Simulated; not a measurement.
# V2Ca6N6, PBE: a self-consistent calculation at fixed positions

Program: an electronic-structure code (development build), plane waves with its own PAW datasets. The cell is strained, with displaced atoms. It was generated, and needn't be a real material.

## Input

Lengths are in Å, energies in eV and positions fractional. Keys for the starting density, mixing and convergence are left out.

```yaml
crystal:
  lattice:
    - [6.823018, 0.06628, -0.084041]
    - [0.049969, 5.13666, 0.003882]
    - [1.234006, 0.017843, 6.630982]
  atoms:
    - { symbol: V, position: [0.790243, 0.245268, 0.305071] }
    - { symbol: V, position: [0.191053, 0.761763, 0.706744] }
    - { symbol: Ca, position: [0.401602, 0.214706, 0.906805] }
    - { symbol: Ca, position: [0.589872, 0.763103, 0.090717] }
    - { symbol: Ca, position: [0.921492, 0.248689, 0.843221] }
    - { symbol: Ca, position: [0.122813, 0.747254, 0.158474] }
    - { symbol: Ca, position: [0.341159, 0.24346, 0.398158] }
    - { symbol: Ca, position: [0.683585, 0.764629, 0.607482] }
    - { symbol: "N", position: [0.622192, 0.255905, 0.102945] }
    - { symbol: "N", position: [0.39127, 0.756002, 0.861323] }
    - { symbol: "N", position: [0.327496, 0.73309, 0.416965] }
    - { symbol: "N", position: [0.694546, 0.290026, 0.561501] }
    - { symbol: "N", position: [0.932422, 0.775577, 0.804108] }
    - { symbol: "N", position: [0.05886, 0.245024, 0.185134] }
kpoints:
  mp_grid: { grid: [3, 4, 3], shift: [0.5, 0.0, 0.5] }
magnetization:
  spin_polarized: false
scf:
  occupations: { method: fermi_dirac }
  lower_state_search: "off"
hamiltonian:
  pseudopotentials: { kind: paw }
  xc: pbe
basis:
  ecutwfc: 420
```

## Result

- Free energy: -19043.0969 eV per cell, -1360.2212 eV per atom (its zero depends on the PAW datasets)
- Energy extrapolated to zero smearing: -19043.0768 eV per cell
- Valence electrons: 116
- k-points at the start of the run: 19
- Spin: not polarised

Electrons near each atom are the smooth valence density's integral over a sphere (radii in Å: V 1.40, Ca 1.40, N 1.02). The spheres may overlap, only waves up to 11 Å⁻¹ are summed, and the values aren't ionic charges.

| Atom | Electrons |
|---|---|
| V 1 | 13.21 |
| V 2 | 13.09 |
| Ca 3 | 8.70 |
| Ca 4 | 8.65 |
| Ca 5 | 8.55 |
| Ca 6 | 8.56 |
| Ca 7 | 8.52 |
| Ca 8 | 8.59 |
| N 9 | 4.87 |
| N 10 | 4.92 |
| N 11 | 4.70 |
| N 12 | 4.85 |
| N 13 | 4.88 |
| N 14 | 4.77 |

Long-wave Fourier components of the smooth valence density, as its integral over the cell times exp(-iG·r), in electrons:

| h k l | d, Å | Re | Im |
|---|---|---|---|
| 1 0 0 | 6.722 | -3.71 | -0.43 |
| 0 0 1 | 6.646 | 4.85 | 0.83 |
| 1 0 1 | 5.190 | 7.03 | 0.48 |
| 0 1 0 | 5.136 | 3.76 | 0.19 |
| 1 0 -1 | 4.368 | -4.17 | -4.46 |
| 1 1 0 | 4.119 | 16.6 | -1.50 |
| 0 1 1 | 4.067 | -15.7 | 2.04 |
| 0 1 -1 | 4.060 | 20.4 | -1.77 |
| 1 -1 0 | 4.045 | -17.5 | -0.69 |
| 1 1 1 | 3.680 | -4.84 | -3.69 |
| 1 -1 1 | 3.622 | 4.78 | 3.73 |
| 2 0 0 | 3.361 | -11.7 | -0.53 |
| 1 1 -1 | 3.345 | -1.63 | 0.65 |
| 0 0 2 | 3.323 | -11.9 | 1.49 |

This state isn't known to be the ground state.
